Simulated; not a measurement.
# Mg4Br7, PBE: a self-consistent calculation at fixed positions

Program: an electronic-structure code (development build), plane waves with its own PAW datasets. The cell is a crystal's, with a point defect. It was generated, and needn't be a real material.

## Input

Lengths are in Å, energies in eV and positions fractional. Keys for the starting density, mixing and convergence are left out.

```yaml
crystal:
  lattice:
    - [5.600775, 3.250727, 0.021171]
    - [-3.74014, 6.512349, 0.022608]
    - [0.008106, 0.026126, 6.167204]
  atoms:
    - { symbol: Mg, position: [0.029522, 0.008993, 0.977424] }
    - { symbol: Mg, position: [0.998905, 0.493194, 0.986191] }
    - { symbol: Mg, position: [0.497041, 0.21892, 0.996037] }
    - { symbol: Mg, position: [0.512341, 0.734708, 0.982258] }
    - { symbol: Br, position: [0.178157, 0.255877, 0.249478] }
    - { symbol: Br, position: [0.169149, 0.759183, 0.246958] }
    - { symbol: Br, position: [0.687081, 0.991764, 0.263728] }
    - { symbol: Br, position: [0.666639, 0.505696, 0.24409] }
    - { symbol: Br, position: [0.334975, 0.986632, 0.749194] }
    - { symbol: Br, position: [0.345694, 0.501082, 0.766019] }
    - { symbol: Br, position: [0.839245, 0.753748, 0.762375] }
kpoints:
  mp_grid: { grid: [3, 3, 3], shift: [0.0, 0.5, 0.5] }
magnetization:
  spin_polarized: false
scf:
  occupations: { method: fermi_dirac }
hamiltonian:
  pseudopotentials: { kind: paw }
  xc: pbe
total_charge: -1
basis:
  ecutwfc: 420
```

## Result

- Free energy: -27184.7660 eV per cell, -2471.3424 eV per atom (its zero depends on the PAW datasets)
- Energy extrapolated to zero smearing: -27184.7632 eV per cell
- Valence electrons: 90
- k-points at the start of the run: 14
- Spin: not polarised

Electrons near each atom are the smooth valence density's integral over a sphere (radii in Å: Mg 1.40, Br 1.40). The spheres may overlap, only waves up to 11 Å⁻¹ are summed, and the values aren't ionic charges.

| Atom | Electrons |
|---|---|
| Mg 1 | 9.02 |
| Mg 2 | 8.95 |
| Mg 3 | 8.94 |
| Mg 4 | 9.12 |
| Br 5 | 6.19 |
| Br 6 | 6.17 |
| Br 7 | 6.15 |
| Br 8 | 6.18 |
| Br 9 | 6.23 |
| Br 10 | 6.21 |
| Br 11 | 6.22 |

Long-wave Fourier components of the smooth valence density, as its integral over the cell times exp(-iG·r), in electrons:

| h k l | d, Å | Re | Im |
|---|---|---|---|
| 0 1 0 | 7.510 | 1.13 | 6.19 |
| 1 0 0 | 6.476 | -2.95 | -5.56 |
| 0 0 1 | 6.167 | 36.2 | -2.45 |
| 1 1 0 | 4.915 | -5.05 | -0.09 |
| 1 -1 0 | 4.893 | 5.17 | -2.96 |
| 0 1 1 | 4.780 | -5.72 | 0.01 |
| 0 1 -1 | 4.752 | 5.00 | -0.81 |
| 1 0 1 | 4.480 | 3.98 | -3.10 |
| 1 0 -1 | 4.451 | -4.01 | 0.57 |
| 1 1 1 | 3.860 | -2.05 | -4.76 |
| 1 -1 1 | 3.835 | 1.97 | 1.85 |
| 1 -1 -1 | 3.831 | -1.01 | -3.84 |
| 1 1 -1 | 3.827 | -0.76 | 0.11 |
| 0 2 0 | 3.755 | 4.40 | -3.00 |

This state isn't known to be the ground state.
